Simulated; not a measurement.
# Ru4Na4, a composed functional: a self-consistent calculation at fixed positions

Program: an electronic-structure code (development build), plane waves with its own PAW datasets. The cell is a known structure type with other elements put in, then strained and with its atoms displaced. It was generated, and needn't be a real material.

## Input

Lengths are in Å, energies in eV and positions fractional. Keys for the starting density, mixing and convergence are left out.

```yaml
crystal:
  lattice:
    - [5.005562, 0.00852, -0.003772]
    - [0.008483, 4.995404, 0.111535]
    - [2.361832, 0.125577, 5.352619]
  atoms:
    - { symbol: Ru, position: [0.196138, 0.908677, 0.113869] }
    - { symbol: Ru, position: [0.253448, 0.37837, 0.433783] }
    - { symbol: Ru, position: [0.790297, 0.134847, 0.910748] }
    - { symbol: Ru, position: [0.665665, 0.636328, 0.580558] }
    - { symbol: Na, position: [0.232537, 0.876266, 0.595644] }
    - { symbol: Na, position: [0.304022, 0.358389, 0.886505] }
    - { symbol: Na, position: [0.769898, 0.143906, 0.403455] }
    - { symbol: Na, position: [0.690511, 0.637091, 0.080502] }
kpoints:
  mp_grid: { grid: [4, 4, 4], shift: [0.0, 0.5, 0.5] }
magnetization:
  spin_polarized: false
scf:
  occupations: { method: fermi_dirac }
  lower_state_search: "off"
hamiltonian:
  pseudopotentials: { kind: paw }
  xc: { exchange: r2scan, correlation: pbe }
basis:
  ecutwfc: 500
```

## Result

- Free energy: -29501.7113 eV per cell, -3687.7139 eV per atom (its zero depends on the PAW datasets)
- Energy extrapolated to zero smearing: -29501.5208 eV per cell
- Valence electrons: 100
- k-points at the start of the run: 32
- Spin: not polarised

Electrons near each atom are the smooth valence density's integral over a sphere (radii in Å: Ru 1.40, Na 1.40). The spheres may overlap, only waves up to 11 Å⁻¹ are summed, and the values aren't ionic charges.

| Atom | Electrons |
|---|---|
| Ru 1 | 14.86 |
| Ru 2 | 14.88 |
| Ru 3 | 14.88 |
| Ru 4 | 14.93 |
| Na 5 | 8.80 |
| Na 6 | 8.86 |
| Na 7 | 8.80 |
| Na 8 | 8.70 |

Long-wave Fourier components of the smooth valence density, as its integral over the cell times exp(-iG·r), in electrons:

| h k l | d, Å | Re | Im |
|---|---|---|---|
| 0 0 1 | 5.350 | -2.67 | 0.73 |
| 0 1 0 | 4.992 | 2.05 | -2.70 |
| 1 0 0 | 4.581 | -2.86 | -1.51 |
| 1 0 1 | 4.486 | -2.11 | -0.26 |
| 0 1 1 | 3.735 | 13.8 | -4.78 |
| 0 1 -1 | 3.571 | 10.4 | 1.03 |
| 1 -1 0 | 3.401 | 13.7 | 3.60 |
| 1 1 1 | 3.375 | 7.93 | 0.22 |
| 1 1 0 | 3.350 | 11.8 | -4.99 |
| 1 -1 1 | 3.299 | -8.61 | -3.30 |
| 1 0 -1 | 2.943 | 7.81 | 6.63 |
| 1 0 2 | 2.868 | -6.24 | 5.79 |
| 0 0 2 | 2.675 | 24.1 | -0.80 |
| 1 -1 -1 | 2.574 | 1.41 | -5.77 |

This state isn't known to be the ground state.
